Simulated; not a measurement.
# Bi2Br2O2, PBE: a self-consistent calculation at fixed positions

Program: an electronic-structure code (development build), plane waves with its own PAW datasets. The cell is a known structure type with other elements put in, then strained and with its atoms displaced. It was generated, and needn't be a real material.

## Input

Lengths are in Å, energies in eV and positions fractional. Keys for the starting density, mixing and convergence are left out.

```yaml
crystal:
  lattice:
    - [3.976698, 0.062203, -0.08238]
    - [0.062203, 3.898641, 0.00923]
    - [-0.15581, 0.017457, 7.434501]
  atoms:
    - { symbol: Bi, position: [0.270062, 0.212406, 0.362741] }
    - { symbol: Bi, position: [0.780478, 0.714547, 0.63097] }
    - { symbol: Br, position: [0.816714, 0.793151, 0.160287] }
    - { symbol: Br, position: [0.220972, 0.200903, 0.806795] }
    - { symbol: O, position: [0.786252, 0.202414, 0.430536] }
    - { symbol: O, position: [0.240959, 0.724858, 0.516502] }
kpoints:
  mp_grid: { grid: [5, 5, 3], shift: [0.0, 0.5, 0.0] }
magnetization:
  spin_polarized: false
scf:
  occupations: { method: gaussian, width: 0.0223 }
  lower_state_search: "off"
hamiltonian:
  pseudopotentials: { kind: paw }
  xc: pbe
basis:
  ecutwfc: 420
```

## Result

- Free energy: -31492.5912 eV per cell, -5248.7652 eV per atom (its zero depends on the PAW datasets)
- Energy extrapolated to zero smearing: -31492.5912 eV per cell
- Valence electrons: 56
- k-points at the start of the run: 38
- Spin: not polarised

Electrons near each atom are the smooth valence density's integral over a sphere (radii in Å: Bi 1.40, Br 1.40, O 0.95). The spheres may overlap, only waves up to 11 Å⁻¹ are summed, and the values aren't ionic charges.

| Atom | Electrons |
|---|---|
| Bi 1 | 13.02 |
| Bi 2 | 12.81 |
| Br 3 | 6.15 |
| Br 4 | 6.14 |
| O 5 | 5.81 |
| O 6 | 5.81 |

Long-wave Fourier components of the smooth valence density, as its integral over the cell times exp(-iG·r), in electrons:

| h k l | d, Å | Re | Im |
|---|---|---|---|
| 0 0 1 | 7.430 | -22.9 | -1.71 |
| 1 0 0 | 3.973 | 4.61 | -0.51 |
| 0 1 0 | 3.897 | 3.19 | 0.24 |
| 0 0 2 | 3.715 | 1.17 | 1.65 |
| 1 0 -1 | 3.566 | 3.95 | -0.12 |
| 0 1 1 | 3.459 | -8.96 | -3.65 |
| 1 0 1 | 3.444 | -5.21 | 1.92 |
| 0 1 -1 | 3.443 | 9.63 | 3.36 |
| 1 1 0 | 2.827 | -10.3 | 0.61 |
| 1 0 -2 | 2.772 | -13.5 | 2.13 |
| 1 -1 0 | 2.739 | 9.96 | -3.44 |
| 0 1 2 | 2.697 | 20.0 | 6.80 |
| 0 1 -2 | 2.681 | -21.4 | -1.39 |
| 1 1 -1 | 2.665 | -2.19 | 1.43 |

This state isn't known to be the ground state.
